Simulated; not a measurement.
# PbPdY, r2SCAN: a self-consistent calculation at fixed positions

Program: an electronic-structure code (development build), plane waves with its own PAW datasets. The cell is a known structure type with other elements put in, then strained and with its atoms displaced. It was generated, and needn't be a real material.

## Input

Lengths are in Å, energies in eV and positions fractional. Keys for the starting density, mixing and convergence are left out.

```yaml
crystal:
  lattice:
    - [-0.056451, 3.314511, 3.356292]
    - [3.321493, -0.032021, 3.331862]
    - [3.352249, 3.320837, -0.062777]
  atoms:
    - { symbol: Pb, position: [0.01408, 0.012235, 0.974328] }
    - { symbol: Pd, position: [0.285824, 0.261154, 0.241666] }
    - { symbol: "Y", position: [0.50214, 0.532164, 0.490528] }
kpoints:
  mp_grid: { grid: [5, 5, 5], shift: [0.0, 0.5, 0.5] }
magnetization:
  spin_polarized: false
scf:
  occupations: { method: cold, width: 0.0195 }
  lower_state_search: "off"
hamiltonian:
  pseudopotentials: { kind: paw }
  xc: r2scan
basis:
  ecutwfc: 500
```

## Result

- Free energy: -22768.6484 eV per cell, -7589.5495 eV per atom (its zero depends on the PAW datasets)
- Energy extrapolated to zero smearing: -22768.6484 eV per cell
- Valence electrons: 43
- k-points at the start of the run: 63
- Spin: not polarised

Electrons near each atom are the smooth valence density's integral over a sphere (radii in Å: Pb 1.40, Pd 1.40, Y 1.40). The spheres may overlap, only waves up to 11 Å⁻¹ are summed, and the values aren't ionic charges.

| Atom | Electrons |
|---|---|
| Pb 1 | 12.17 |
| Pd 2 | 17.42 |
| Y 3 | 8.82 |

Long-wave Fourier components of the smooth valence density, as its integral over the cell times exp(-iG·r), in electrons:

| h k l | d, Å | Re | Im |
|---|---|---|---|
| 0 0 1 | 3.915 | 3.37 | -12.7 |
| 1 0 0 | 3.905 | -0.40 | -14.3 |
| 0 1 0 | 3.869 | 1.90 | -13.1 |
| 1 1 1 | 3.819 | 6.12 | 14.3 |
| 1 1 0 | 3.374 | 1.86 | 1.06 |
| 0 1 1 | 3.364 | 1.45 | 0.10 |
| 1 0 1 | 3.333 | 1.65 | 3.05 |
| 1 0 -1 | 2.414 | 18.5 | -4.28 |
| 0 1 -1 | 2.385 | 18.4 | -3.45 |
| 1 -1 0 | 2.377 | 18.5 | -0.78 |
| 1 1 2 | 2.359 | 18.2 | -1.25 |
| 2 1 1 | 2.358 | 17.5 | -5.31 |
| 1 2 1 | 2.352 | 17.7 | -4.59 |
| 1 1 -1 | 2.052 | -1.31 | -7.76 |

This state isn't known to be the ground state.
